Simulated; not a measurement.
# KF6RhRb2, LDA: a self-consistent calculation at fixed positions

Program: an electronic-structure code (development build), plane waves with its own PAW datasets. The cell is strained, with displaced atoms. It was generated, and needn't be a real material.

## Input

Lengths are in Å, energies in eV and positions fractional. Keys for the starting density, mixing and convergence are left out.

```yaml
crystal:
  lattice:
    - [0.024444, 4.503119, 4.435708]
    - [4.433509, 0.129845, 4.330307]
    - [4.644142, 4.608351, -0.080788]
  atoms:
    - { symbol: K, position: [0.509575, 0.484185, 0.505772] }
    - { symbol: F, position: [0.778796, 0.216227, 0.219037] }
    - { symbol: F, position: [0.221393, 0.768627, 0.228814] }
    - { symbol: F, position: [0.237942, 0.75689, 0.774732] }
    - { symbol: F, position: [0.758887, 0.223083, 0.78347] }
    - { symbol: F, position: [0.22506, 0.209946, 0.800519] }
    - { symbol: F, position: [0.773539, 0.778195, 0.225026] }
    - { symbol: Rh, position: [0.994763, 0.989539, 0.020255] }
    - { symbol: Rb, position: [0.250568, 0.22958, 0.27674] }
    - { symbol: Rb, position: [0.760123, 0.745006, 0.746362] }
kpoints:
  mp_grid: { grid: [4, 4, 4], shift: [0.0, 0.0, 0.5] }
magnetization:
  spin_polarized: false
scf:
  occupations: { method: methfessel_paxton, width: 0.0201 }
  lower_state_search: "off"
hamiltonian:
  pseudopotentials: { kind: paw }
  xc: lda
basis:
  ecutwfc: 420
```

## Result

- Free energy: -18885.4862 eV per cell, -1888.5486 eV per atom (its zero depends on the PAW datasets)
- Energy extrapolated to zero smearing: -18885.4862 eV per cell
- Valence electrons: 86
- k-points at the start of the run: 32
- Spin: not polarised

Electrons near each atom are the smooth valence density's integral over a sphere (radii in Å: K 1.40, F 0.96, Rh 1.40, Rb 1.40). The spheres may overlap, only waves up to 11 Å⁻¹ are summed, and the values aren't ionic charges.

| Atom | Electrons |
|---|---|
| K 1 | 7.95 |
| F 2 | 6.69 |
| F 3 | 6.67 |
| F 4 | 6.63 |
| F 5 | 6.64 |
| F 6 | 6.67 |
| F 7 | 6.70 |
| Rh 8 | 16.62 |
| Rb 9 | 7.42 |
| Rb 10 | 7.42 |

Long-wave Fourier components of the smooth valence density, as its integral over the cell times exp(-iG·r), in electrons:

| h k l | d, Å | Re | Im |
|---|---|---|---|
| 0 0 1 | 5.322 | 13.3 | -1.63 |
| 1 1 1 | 5.196 | 13.1 | -0.22 |
| 1 0 0 | 5.163 | 12.6 | 0.85 |
| 0 1 0 | 5.002 | 13.8 | 0.56 |
| 0 1 1 | 4.519 | 21.2 | -2.46 |
| 1 0 1 | 4.486 | 21.0 | -2.28 |
| 1 1 0 | 4.420 | 21.3 | 2.03 |
| 1 1 2 | 3.270 | 15.3 | -5.05 |
| 1 0 -1 | 3.228 | 15.3 | 3.01 |
| 2 1 1 | 3.160 | 14.7 | -1.64 |
| 0 1 -1 | 3.138 | 15.0 | 2.95 |
| 1 -1 0 | 3.104 | 14.2 | -1.45 |
| 1 2 1 | 3.096 | 14.6 | 0.81 |
| 0 1 2 | 2.789 | 6.03 | -3.11 |

This state isn't known to be the ground state.
